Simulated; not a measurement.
# As2Sb2C8, a composed functional: a self-consistent calculation at fixed positions

Program: an electronic-structure code (development build), plane waves with its own PAW datasets. The cell is a known structure type with other elements put in, at an estimated volume. It was generated, and needn't be a real material.

## Input

Lengths are in Å, energies in eV and positions fractional. Keys for the starting density, mixing and convergence are left out.

```yaml
crystal:
  lattice:
    - [4.675917, 0.0, 0.0]
    - [0.0, 6.754428, 0.0]
    - [-0.320516, 0.0, 5.166352]
  atoms:
    - { symbol: As, position: [0.7172, 0.25, 0.1101] }
    - { symbol: As, position: [0.2828, 0.75, 0.8899] }
    - { symbol: Sb, position: [0.2067, 0.25, 0.6782] }
    - { symbol: Sb, position: [0.7933, 0.75, 0.3218] }
    - { symbol: C, position: [0.8348, 0.25, 0.819] }
    - { symbol: C, position: [0.1652, 0.75, 0.181] }
    - { symbol: C, position: [0.3699, 0.25, 0.0375] }
    - { symbol: C, position: [0.6301, 0.75, 0.9625] }
    - { symbol: C, position: [0.8069, 0.0625, 0.2847] }
    - { symbol: C, position: [0.1931, 0.5625, 0.7153] }
    - { symbol: C, position: [0.1931, 0.9375, 0.7153] }
    - { symbol: C, position: [0.8069, 0.4375, 0.2847] }
kpoints:
  mp_grid: { grid: [4, 3, 4], shift: [0.5, 0.5, 0.0] }
magnetization:
  spin_polarized: false
scf:
  occupations: { method: fermi_dirac, width: 0.068 }
  lower_state_search: "off"
hamiltonian:
  pseudopotentials: { kind: paw }
  xc: { exchange: { pbe: 0.81, rpw86: 0.19 }, correlation: lda }
basis:
  ecutwfc: 420
```

## Result

- Free energy: -24910.0057 eV per cell, -2075.8338 eV per atom (its zero depends on the PAW datasets)
- Energy extrapolated to zero smearing: -24909.9395 eV per cell
- Valence electrons: 92
- k-points at the start of the run: 16
- Spin: not polarised

Electrons near each atom are the smooth valence density's integral over a sphere (radii in Å: As 1.40, Sb 1.40, C 1.06). The spheres may overlap, only waves up to 11 Å⁻¹ are summed, and the values aren't ionic charges.

| Atom | Electrons |
|---|---|
| As 1 | 17.17 |
| As 2 | 17.17 |
| Sb 3 | 13.73 |
| Sb 4 | 13.73 |
| C 5 | 4.14 |
| C 6 | 4.14 |
| C 7 | 4.09 |
| C 8 | 4.09 |
| C 9 | 4.07 |
| C 10 | 4.07 |
| C 11 | 4.07 |
| C 12 | 4.07 |

Long-wave Fourier components of the smooth valence density, as its integral over the cell times exp(-iG·r), in electrons:

| h k l | d, Å | Re | Im |
|---|---|---|---|
| 0 0 1 | 5.166 | 15.5 | 0.00 |
| 1 0 0 | 4.667 | 4.66 | 0.00 |
| 0 1 1 | 4.104 | 4.13 | 0.00 |
| 0 1 -1 | 4.104 | -4.13 | 0.00 |
| 1 1 0 | 3.840 | 7.08 | 0.00 |
| 1 -1 0 | 3.840 | -7.08 | 0.00 |
| 1 0 -1 | 3.575 | -45.0 | 0.00 |
| 0 2 0 | 3.377 | -43.7 | 0.00 |
| 1 0 1 | 3.361 | 25.7 | 0.00 |
| 1 1 -1 | 3.160 | 11.7 | 0.00 |
| 1 -1 -1 | 3.160 | -11.7 | 0.00 |
| 1 1 1 | 3.009 | 28.7 | 0.00 |
| 1 -1 1 | 3.009 | -28.7 | 0.00 |
| 0 2 1 | 2.827 | -15.3 | 0.00 |

This state isn't known to be the ground state.
